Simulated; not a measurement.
# Li4Zn2Sn2Se7, a composed functional: a self-consistent calculation at fixed positions

Program: an electronic-structure code (development build), plane waves with its own PAW datasets. The cell is a crystal's, with a point defect. It was generated, and needn't be a real material.

## Input

Lengths are in Å, energies in eV and positions fractional. Keys for the starting density, mixing and convergence are left out.

```yaml
crystal:
  lattice:
    - [6.568276, -0.070624, -0.02371]
    - [-0.074275, 6.951015, 0.050034]
    - [-0.036655, 0.059313, 8.178323]
  atoms:
    - { symbol: Li, position: [0.39014, 0.114776, 0.350165] }
    - { symbol: Li, position: [0.871164, 0.858694, 0.895156] }
    - { symbol: Li, position: [0.390649, 0.677289, 0.115716] }
    - { symbol: Li, position: [0.861247, 0.33287, 0.563523] }
    - { symbol: Zn, position: [0.422665, 0.677042, 0.607935] }
    - { symbol: Zn, position: [0.866446, 0.313465, 0.129788] }
    - { symbol: Sn, position: [0.86351, 0.835549, 0.369524] }
    - { symbol: Sn, position: [0.382867, 0.187642, 0.872632] }
    - { symbol: Se, position: [0.537752, 0.835639, 0.383647] }
    - { symbol: Se, position: [0.964066, 0.176061, 0.859274] }
    - { symbol: Se, position: [0.455214, 0.346771, 0.616341] }
    - { symbol: Se, position: [0.972569, 0.665538, 0.104628] }
    - { symbol: Se, position: [0.488983, 0.848237, 0.815366] }
    - { symbol: Se, position: [0.969051, 0.170235, 0.353257] }
    - { symbol: Se, position: [0.005548, 0.664638, 0.625834] }
kpoints:
  mp_grid: { grid: [3, 3, 3], shift: [0.0, 0.0, 0.5] }
magnetization:
  spin_polarized: false
scf:
  occupations: { method: fermi_dirac }
  lower_state_search: "off"
hamiltonian:
  pseudopotentials: { kind: paw }
  xc: { exchange: r2scan, correlation: pbesol }
total_charge: 1
basis:
  ecutwfc: 500
```

## Result

- Free energy: -57982.1751 eV per cell, -3865.4783 eV per atom (its zero depends on the PAW datasets)
- Energy extrapolated to zero smearing: -57982.0920 eV per cell
- Valence electrons: 175
- k-points at the start of the run: 14
- Spin: not polarised

Electrons near each atom are the smooth valence density's integral over a sphere (radii in Å: Li 1.40, Zn 1.40, Sn 1.40, Se 1.40). The spheres may overlap, only waves up to 11 Å⁻¹ are summed, and the values aren't ionic charges.

| Atom | Electrons |
|---|---|
| Li 1 | 2.69 |
| Li 2 | 3.05 |
| Li 3 | 2.39 |
| Li 4 | 2.92 |
| Zn 5 | 11.73 |
| Zn 6 | 11.28 |
| Sn 7 | 12.60 |
| Sn 8 | 12.17 |
| Se 9 | 15.64 |
| Se 10 | 15.02 |
| Se 11 | 15.22 |
| Se 12 | 15.08 |
| Se 13 | 15.31 |
| Se 14 | 15.36 |
| Se 15 | 15.00 |

Long-wave Fourier components of the smooth valence density, as its integral over the cell times exp(-iG·r), in electrons:

| h k l | d, Å | Re | Im |
|---|---|---|---|
| 0 0 1 | 8.178 | -15.5 | 12.7 |
| 0 1 0 | 6.949 | 9.38 | 11.3 |
| 1 0 0 | 6.567 | 11.1 | 11.1 |
| 0 1 1 | 5.333 | 9.21 | -22.4 |
| 0 1 -1 | 5.258 | -1.85 | -11.7 |
| 1 0 -1 | 5.140 | -6.69 | 29.5 |
| 1 0 1 | 5.101 | 39.9 | -29.1 |
| 1 -1 0 | 4.825 | -3.37 | 18.6 |
| 1 1 0 | 4.723 | -10.6 | -8.04 |
| 1 -1 -1 | 4.184 | -20.3 | -10.8 |
| 1 -1 1 | 4.127 | -7.34 | -7.42 |
| 1 1 1 | 4.097 | -13.1 | -7.90 |
| 0 0 2 | 4.089 | -6.54 | 10.6 |
| 1 1 -1 | 4.083 | -0.24 | -10.8 |

This state isn't known to be the ground state.
